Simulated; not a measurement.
# FGe, r2SCAN: a self-consistent calculation at fixed positions

Program: an electronic-structure code (development build), plane waves with its own PAW datasets. The cell is a known structure type with other elements put in, at an estimated volume. It was generated, and needn't be a real material.

## Input

Lengths are in Å, energies in eV and positions fractional. Keys for the starting density, mixing and convergence are left out.

```yaml
crystal:
  lattice:
    - [0.0, 2.493688, 2.493688]
    - [2.493688, 0.0, 2.493688]
    - [2.493688, 2.493688, 0.0]
  atoms:
    - { symbol: F, position: [0.5, 0.5, 0.5] }
    - { symbol: Ge, position: [0.0, 0.0, 0.0] }
kpoints:
  mp_grid: { grid: [6, 6, 6], shift: [0.0, 0.0, 0.0] }
magnetization:
  spin_polarized: false
scf:
  occupations: { method: fermi_dirac }
  lower_state_search: "off"
hamiltonian:
  pseudopotentials: { kind: paw }
  xc: r2scan
basis:
  ecutwfc: 500
```

## Result

- Free energy: -5110.9160 eV per cell, -2555.4580 eV per atom (its zero depends on the PAW datasets)
- Energy extrapolated to zero smearing: -5110.9004 eV per cell
- Valence electrons: 21
- k-points at the start of the run: 16
- Spin: not polarised

Electrons near each atom are the smooth valence density's integral over a sphere (radii in Å: F 0.96, Ge 1.40). The spheres may overlap, only waves up to 11 Å⁻¹ are summed, and the values aren't ionic charges.

| Atom | Electrons |
|---|---|
| F 1 | 6.65 |
| Ge 2 | 12.42 |

Long-wave Fourier components of the smooth valence density, as its integral over the cell times exp(-iG·r), in electrons:

| h k l | d, Å | Re | Im |
|---|---|---|---|
| 0 0 1 | 2.880 | 4.01 | 0.00 |
| 0 1 0 | 2.880 | 4.01 | 0.00 |
| 1 0 0 | 2.880 | 4.01 | 0.00 |
| 1 1 1 | 2.880 | 4.01 | 0.00 |
| 0 1 1 | 2.494 | 13.4 | 0.00 |
| 1 0 1 | 2.494 | 13.4 | 0.00 |
| 1 1 0 | 2.494 | 13.4 | 0.00 |
| 0 1 -1 | 1.763 | 10.0 | 0.00 |
| 1 0 -1 | 1.763 | 10.0 | 0.00 |
| 1 1 2 | 1.763 | 10.0 | 0.00 |
| 1 -1 0 | 1.763 | 10.0 | 0.00 |
| 1 2 1 | 1.763 | 10.0 | 0.00 |
| 2 1 1 | 1.763 | 10.0 | 0.00 |
| 0 1 2 | 1.504 | 3.03 | 0.00 |

This state isn't known to be the ground state.
